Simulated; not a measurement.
# F10Sr2CsTa3, r2SCAN: a self-consistent calculation at fixed positions

Program: an electronic-structure code (development build), plane waves with its own PAW datasets. The cell is a known structure type with other elements put in, at an estimated volume. It was generated, and needn't be a real material.

## Input

Lengths are in Å, energies in eV and positions fractional. Keys for the starting density, mixing and convergence are left out.

```yaml
crystal:
  lattice:
    - [4.069474, 0.0, 0.0]
    - [0.0, 4.069474, 0.0]
    - [0.0, 0.0, 16.215168]
  atoms:
    - { symbol: F, position: [0.0, 0.5, 0.257] }
    - { symbol: F, position: [0.5, 0.0, 0.257] }
    - { symbol: F, position: [0.0, 0.5, 0.743] }
    - { symbol: F, position: [0.5, 0.0, 0.743] }
    - { symbol: Sr, position: [0.5, 0.5, 0.1442] }
    - { symbol: Sr, position: [0.5, 0.5, 0.8558] }
    - { symbol: F, position: [0.0, 0.0, 0.396] }
    - { symbol: F, position: [0.0, 0.0, 0.604] }
    - { symbol: Cs, position: [0.5, 0.5, 0.5] }
    - { symbol: Ta, position: [0.0, 0.0, 0.2832] }
    - { symbol: Ta, position: [0.0, 0.0, 0.7168] }
    - { symbol: F, position: [0.0, 0.0, 0.128] }
    - { symbol: F, position: [0.0, 0.0, 0.872] }
    - { symbol: F, position: [0.0, 0.5, 0.0] }
    - { symbol: F, position: [0.5, 0.0, 0.0] }
    - { symbol: Ta, position: [0.0, 0.0, 0.0] }
kpoints:
  mp_grid: { grid: [5, 5, 2], shift: [0.0, 0.0, 0.0] }
magnetization:
  spin_polarized: false
scf:
  occupations: { method: methfessel_paxton, width: 0.0571 }
  lower_state_search: "off"
hamiltonian:
  pseudopotentials: { kind: paw }
  xc: r2scan
basis:
  ecutwfc: 500
```

## Result

- Free energy: -50729.1458 eV per cell, -3170.5716 eV per atom (its zero depends on the PAW datasets)
- Energy extrapolated to zero smearing: -50729.1439 eV per cell
- Valence electrons: 138
- k-points at the start of the run: 12
- Spin: not polarised

Electrons near each atom are the smooth valence density's integral over a sphere (radii in Å: F 0.96, Sr 1.40, Cs 1.40, Ta 1.40). The spheres may overlap, only waves up to 11 Å⁻¹ are summed, and the values aren't ionic charges.

| Atom | Electrons |
|---|---|
| F 1 | 6.81 |
| F 2 | 6.81 |
| F 3 | 6.81 |
| F 4 | 6.81 |
| Sr 5 | 8.02 |
| Sr 6 | 8.02 |
| F 7 | 6.81 |
| F 8 | 6.81 |
| Cs 9 | 6.68 |
| Ta 10 | 11.76 |
| Ta 11 | 11.76 |
| F 12 | 6.76 |
| F 13 | 6.76 |
| F 14 | 6.82 |
| F 15 | 6.82 |
| Ta 16 | 11.83 |

Long-wave Fourier components of the smooth valence density, as its integral over the cell times exp(-iG·r), in electrons:

| h k l | d, Å | Re | Im |
|---|---|---|---|
| 0 0 1 | 16.215 | 21.9 | 0.00 |
| 0 0 2 | 8.108 | -16.7 | 0.00 |
| 0 0 3 | 5.405 | 14.5 | 0.00 |
| 0 1 0 | 4.069 | 33.5 | 0.00 |
| 1 0 0 | 4.069 | 33.5 | 0.00 |
| 0 0 4 | 4.054 | 27.6 | 0.00 |
| 0 1 1 | 3.947 | 1.04 | 0.00 |
| 0 1 -1 | 3.947 | 1.04 | 0.00 |
| 1 0 1 | 3.947 | 1.04 | 0.00 |
| 1 0 -1 | 3.947 | 1.04 | 0.00 |
| 0 1 2 | 3.637 | -5.14 | 0.00 |
| 0 1 -2 | 3.637 | -5.14 | 0.00 |
| 1 0 2 | 3.637 | -5.14 | 0.00 |
| 1 0 -2 | 3.637 | -5.14 | 0.00 |

This state isn't known to be the ground state.
